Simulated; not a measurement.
# Lu2Zn2Sn2, HSE06: a self-consistent calculation at fixed positions

Program: an electronic-structure code (development build), plane waves with its own PAW datasets. The cell is a known structure type with other elements put in, at an estimated volume. It was generated, and needn't be a real material.

## Input

Lengths are in Å, energies in eV and positions fractional. Keys for the starting density, mixing and convergence are left out.

```yaml
crystal:
  lattice:
    - [4.605654, 0.0, 0.0]
    - [-2.302827, 3.988615, 0.0]
    - [0.0, 0.0, 7.547139]
  atoms:
    - { symbol: Lu, position: [0.0, 0.0, 0.247] }
    - { symbol: Lu, position: [0.0, 0.0, 0.747] }
    - { symbol: Zn, position: [0.3333, 0.6667, 0.0518] }
    - { symbol: Zn, position: [0.6666, 0.3333, 0.5518] }
    - { symbol: Sn, position: [0.3333, 0.6667, 0.467] }
    - { symbol: Sn, position: [0.6666, 0.3333, 0.967] }
kpoints:
  mp_grid: { grid: [3, 3, 1], shift: [0, 0, 0] }
magnetization:
  spin_polarized: false
scf:
  occupations: { method: fermi_dirac, width: 0.0303 }
hamiltonian:
  pseudopotentials: { kind: paw }
  xc: hse06
basis:
  ecutwfc: 420
```

## Result

The hybrid ran on the mesh above. Its free energy and density were then corrected to a 5×5×3 mesh, by adding the change that a PBE run showed between the two meshes.

- Free energy: -48161.6079 eV per cell, -8026.9346 eV per atom (its zero depends on the PAW datasets)
- Valence electrons: 102
- k-points at the start of the run: 4
- Spin: not polarised

Electrons near each atom are the smooth valence density's integral over a sphere (radii in Å: Lu 1.40, Zn 1.40, Sn 1.40). The spheres may overlap, only waves up to 11 Å⁻¹ are summed, and the values aren't ionic charges.

| Atom | Electrons |
|---|---|
| Lu 1 | 22.73 |
| Lu 2 | 22.73 |
| Zn 3 | 11.23 |
| Zn 4 | 11.23 |
| Sn 5 | 12.40 |
| Sn 6 | 12.40 |

Long-wave Fourier components of the smooth valence density, as its integral over the cell times exp(-iG·r), in electrons:

| h k l | d, Å | Re | Im |
|---|---|---|---|
| 0 1 0 | 3.989 | 19.6 | 0.00 |
| 1 0 0 | 3.989 | 19.6 | -0.01 |
| 1 -1 0 | 3.989 | 19.6 | -0.01 |
| 0 0 2 | 3.774 | -5.44 | -5.03 |
| 0 1 1 | 3.526 | 8.38 | -0.71 |
| 0 1 -1 | 3.526 | -8.38 | -0.71 |
| 1 0 1 | 3.526 | -8.38 | 0.71 |
| 1 0 -1 | 3.526 | 8.38 | 0.71 |
| 1 -1 1 | 3.526 | 8.38 | -0.71 |
| 1 -1 -1 | 3.526 | -8.38 | -0.71 |
| 0 1 2 | 2.741 | -45.5 | 0.62 |
| 0 1 -2 | 2.741 | -45.5 | -0.62 |
| 1 0 2 | 2.741 | -45.5 | 0.62 |
| 1 0 -2 | 2.741 | -45.5 | -0.62 |

This state isn't known to be the ground state.
